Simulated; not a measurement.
# PdCoO2, PBE: a self-consistent calculation at fixed positions

Program: an electronic-structure code (development build), plane waves with its own PAW datasets. The cell is strained, with displaced atoms. It was generated, and needn't be a real material.

## Input

Lengths are in Å, energies in eV and positions fractional. Keys for the starting density, mixing and convergence are left out.

```yaml
crystal:
  lattice:
    - [1.335402, 2.449571, -0.059532]
    - [-1.433301, 2.506093, -0.032751]
    - [-0.023471, -1.763503, 6.027895]
  atoms:
    - { symbol: Pd, position: [0.980566, 0.013637, 0.015891] }
    - { symbol: Co, position: [0.507676, 0.445356, 0.501989] }
    - { symbol: O, position: [0.026928, 0.19353, 0.358209] }
    - { symbol: O, position: [0.91772, 0.929589, 0.664561] }
kpoints:
  mp_grid: { grid: [8, 7, 3], shift: [0.5, 0.5, 0.0] }
magnetization:
  spin_polarized: false
scf:
  occupations: { method: fermi_dirac }
  lower_state_search: "off"
hamiltonian:
  pseudopotentials: { kind: paw }
  xc: pbe
basis:
  ecutwfc: 420
```

## Result

- Free energy: -13230.6927 eV per cell, -3307.6732 eV per atom (its zero depends on the PAW datasets)
- Energy extrapolated to zero smearing: -13230.6458 eV per cell
- Valence electrons: 47
- k-points at the start of the run: 84
- Spin: not polarised

Electrons near each atom are the smooth valence density's integral over a sphere (radii in Å: Pd 1.40, Co 1.39, O 0.95). The spheres may overlap, only waves up to 11 Å⁻¹ are summed, and the values aren't ionic charges.

| Atom | Electrons |
|---|---|
| Pd 1 | 17.28 |
| Co 2 | 19.00 |
| O 3 | 5.87 |
| O 4 | 5.76 |

Long-wave Fourier components of the smooth valence density, as its integral over the cell times exp(-iG·r), in electrons:

| h k l | d, Å | Re | Im |
|---|---|---|---|
| 0 0 1 | 5.993 | -5.92 | -0.93 |
| 0 0 2 | 2.997 | 20.9 | -2.21 |
| 1 1 -1 | 2.465 | 2.88 | -2.65 |
| 0 1 0 | 2.435 | 3.74 | -6.47 |
| 0 1 -1 | 2.372 | 20.9 | 3.42 |
| 1 1 0 | 2.364 | 22.3 | 2.88 |
| 1 0 0 | 2.343 | 4.89 | 2.81 |
| 1 0 -1 | 2.316 | 17.7 | 1.15 |
| 1 1 -2 | 2.204 | 11.3 | 5.75 |
| 0 1 1 | 2.156 | 11.8 | 4.71 |
| 1 0 1 | 2.069 | 12.6 | -0.98 |
| 0 1 -2 | 2.030 | -7.02 | -1.26 |
| 1 0 -2 | 2.014 | -6.16 | 1.39 |
| 1 1 1 | 2.004 | -7.43 | -1.51 |

This state isn't known to be the ground state.
